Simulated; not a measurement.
# MnBi2S4, a composed functional: a self-consistent calculation at fixed positions

Program: an electronic-structure code (development build), plane waves with its own PAW datasets. The cell is a known structure type with other elements put in, then strained and with its atoms displaced. It was generated, and needn't be a real material.

## Input

Lengths are in Å, energies in eV and positions fractional. Keys for the starting density, mixing and convergence are left out.

```yaml
crystal:
  lattice:
    - [2.004926, 3.398997, 0.024519]
    - [-1.949411, 3.366946, 0.032753]
    - [-0.044414, -2.151265, 12.259408]
  atoms:
    - { symbol: Mn, position: [0.995254, 0.989222, 0.999276] }
    - { symbol: Bi, position: [0.426025, 0.423631, 0.275082] }
    - { symbol: Bi, position: [0.576837, 0.569398, 0.725647] }
    - { symbol: S, position: [0.121641, 0.137766, 0.403065] }
    - { symbol: S, position: [0.883636, 0.853994, 0.598504] }
    - { symbol: S, position: [0.290111, 0.294985, 0.881862] }
    - { symbol: S, position: [0.710158, 0.700593, 0.121146] }
kpoints:
  mp_grid: { grid: [5, 5, 2], shift: [0.5, 0.5, 0.0] }
magnetization:
  spin_polarized: false
scf:
  occupations: { method: fermi_dirac }
  lower_state_search: "off"
hamiltonian:
  pseudopotentials: { kind: paw }
  xc: { exchange: r2scan, correlation: pbe }
basis:
  ecutwfc: 500
```

## Result

- Free energy: -32345.8597 eV per cell, -4620.8371 eV per atom (its zero depends on the PAW datasets)
- Energy extrapolated to zero smearing: -32345.7473 eV per cell
- Valence electrons: 69
- k-points at the start of the run: 26
- Spin: not polarised

Electrons near each atom are the smooth valence density's integral over a sphere (radii in Å: Mn 1.40, Bi 1.40, S 1.32). The spheres may overlap, only waves up to 11 Å⁻¹ are summed, and the values aren't ionic charges.

| Atom | Electrons |
|---|---|
| Mn 1 | 13.84 |
| Bi 2 | 12.57 |
| Bi 3 | 12.57 |
| S 4 | 5.23 |
| S 5 | 5.23 |
| S 6 | 5.30 |
| S 7 | 5.30 |

Long-wave Fourier components of the smooth valence density, as its integral over the cell times exp(-iG·r), in electrons:

| h k l | d, Å | Re | Im |
|---|---|---|---|
| 0 0 1 | 12.277 | 9.18 | 0.04 |
| 0 0 2 | 6.138 | -6.05 | 0.19 |
| 0 0 3 | 4.092 | 18.2 | 0.21 |
| 1 0 0 | 3.425 | -1.53 | 0.40 |
| 0 1 0 | 3.379 | -2.57 | 0.48 |
| 1 0 -1 | 3.377 | 14.7 | 0.18 |
| 1 1 -1 | 3.363 | -2.19 | 0.81 |
| 1 1 0 | 3.337 | 15.5 | 1.14 |
| 0 1 -1 | 3.326 | 15.1 | 0.80 |
| 1 0 1 | 3.226 | 2.44 | 0.53 |
| 0 1 1 | 3.194 | 2.64 | 0.58 |
| 1 1 -2 | 3.158 | 2.39 | 0.82 |
| 1 0 -2 | 3.110 | 14.3 | 0.08 |
| 1 1 1 | 3.094 | 13.5 | 1.18 |

This state isn't known to be the ground state.
